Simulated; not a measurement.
# Cs8H7Br8, r2SCAN: a self-consistent calculation at fixed positions

Program: an electronic-structure code (development build), plane waves with its own PAW datasets. The cell is a crystal's, with a point defect. It was generated, and needn't be a real material.

## Input

Lengths are in Å, energies in eV and positions fractional. Keys for the starting density, mixing and convergence are left out.

```yaml
crystal:
  lattice:
    - [9.280263, 4.60001, 0.043022]
    - [0.007895, 9.18423, 0.19764]
    - [-0.045583, 0.161456, 7.825123]
  atoms:
    - { symbol: Cs, position: [0.996802, 0.24261, 0.19428] }
    - { symbol: Cs, position: [0.012735, 0.742732, 0.207091] }
    - { symbol: Cs, position: [0.490317, 0.995907, 0.209607] }
    - { symbol: Cs, position: [0.472759, 0.518284, 0.227535] }
    - { symbol: Cs, position: [0.257744, 0.366224, 0.773538] }
    - { symbol: Cs, position: [0.262299, 0.88008, 0.782353] }
    - { symbol: Cs, position: [0.751552, 0.153013, 0.779674] }
    - { symbol: Cs, position: [0.7359, 0.628337, 0.809063] }
    - { symbol: H, position: [0.988181, 0.009206, 0.984294] }
    - { symbol: H, position: [0.015566, 0.471631, 0.987327] }
    - { symbol: H, position: [0.510365, 0.232686, 0.010528] }
    - { symbol: H, position: [0.487654, 0.777105, 0.994335] }
    - { symbol: H, position: [0.261437, 0.127265, 0.994678] }
    - { symbol: H, position: [0.711684, 0.400699, 0.979242] }
    - { symbol: H, position: [0.735409, 0.887533, 0.996106] }
    - { symbol: Br, position: [0.003636, 0.246352, 0.651902] }
    - { symbol: Br, position: [0.006982, 0.743506, 0.627125] }
    - { symbol: Br, position: [0.489627, 0.025467, 0.676558] }
    - { symbol: Br, position: [0.523479, 0.484345, 0.667387] }
    - { symbol: Br, position: [0.248309, 0.388514, 0.317843] }
    - { symbol: Br, position: [0.256201, 0.865159, 0.343908] }
    - { symbol: Br, position: [0.74268, 0.132286, 0.352844] }
    - { symbol: Br, position: [0.733266, 0.639187, 0.351565] }
kpoints:
  mp_grid: { grid: [2, 3, 3], shift: [0.5, 0.5, 0.0] }
magnetization:
  spin_polarized: false
scf:
  occupations: { method: methfessel_paxton, width: 0.2329 }
  lower_state_search: "off"
hamiltonian:
  pseudopotentials: { kind: paw }
  xc: r2scan
basis:
  ecutwfc: 500
```

## Result

- Free energy: -67949.0261 eV per cell, -2954.3055 eV per atom (its zero depends on the PAW datasets)
- Energy extrapolated to zero smearing: -67949.0031 eV per cell
- Valence electrons: 135
- k-points at the start of the run: 9
- Spin: not polarised

Electrons near each atom are the smooth valence density's integral over a sphere (radii in Å: Cs 1.40, H 0.66, Br 1.40). The spheres may overlap, only waves up to 11 Å⁻¹ are summed, and the values aren't ionic charges.

| Atom | Electrons |
|---|---|
| Cs 1 | 6.69 |
| Cs 2 | 6.71 |
| Cs 3 | 6.70 |
| Cs 4 | 6.73 |
| Cs 5 | 6.71 |
| Cs 6 | 6.70 |
| Cs 7 | 6.72 |
| Cs 8 | 6.69 |
| H 9 | 0.51 |
| H 10 | 0.51 |
| H 11 | 0.49 |
| H 12 | 0.53 |
| H 13 | 0.52 |
| H 14 | 0.51 |
| H 15 | 0.49 |
| Br 16 | 6.05 |
| Br 17 | 6.03 |
| Br 18 | 6.06 |
| Br 19 | 6.08 |
| Br 20 | 6.09 |
| Br 21 | 6.10 |
| Br 22 | 6.02 |
| Br 23 | 6.03 |

Long-wave Fourier components of the smooth valence density, as its integral over the cell times exp(-iG·r), in electrons:

| h k l | d, Å | Re | Im |
|---|---|---|---|
| 1 0 0 | 9.276 | -2.94 | -1.24 |
| 1 1 0 | 8.233 | 1.08 | -2.23 |
| 0 1 0 | 8.220 | -0.02 | -1.81 |
| 0 0 1 | 7.819 | -6.75 | 0.17 |
| 1 0 -1 | 6.014 | 1.89 | 1.75 |
| 1 0 1 | 5.944 | -3.22 | -0.65 |
| 0 1 1 | 5.791 | 5.57 | -0.61 |
| 1 1 1 | 5.764 | -0.43 | -3.22 |
| 1 1 -1 | 5.580 | -5.19 | -2.76 |
| 0 1 -1 | 5.548 | -3.45 | -1.89 |
| 2 1 0 | 5.133 | 2.12 | 3.65 |
| 1 -1 0 | 5.123 | -0.95 | -0.75 |
| 2 0 0 | 4.638 | 0.62 | -0.78 |
| 1 2 0 | 4.589 | 0.66 | -2.99 |

This state isn't known to be the ground state.
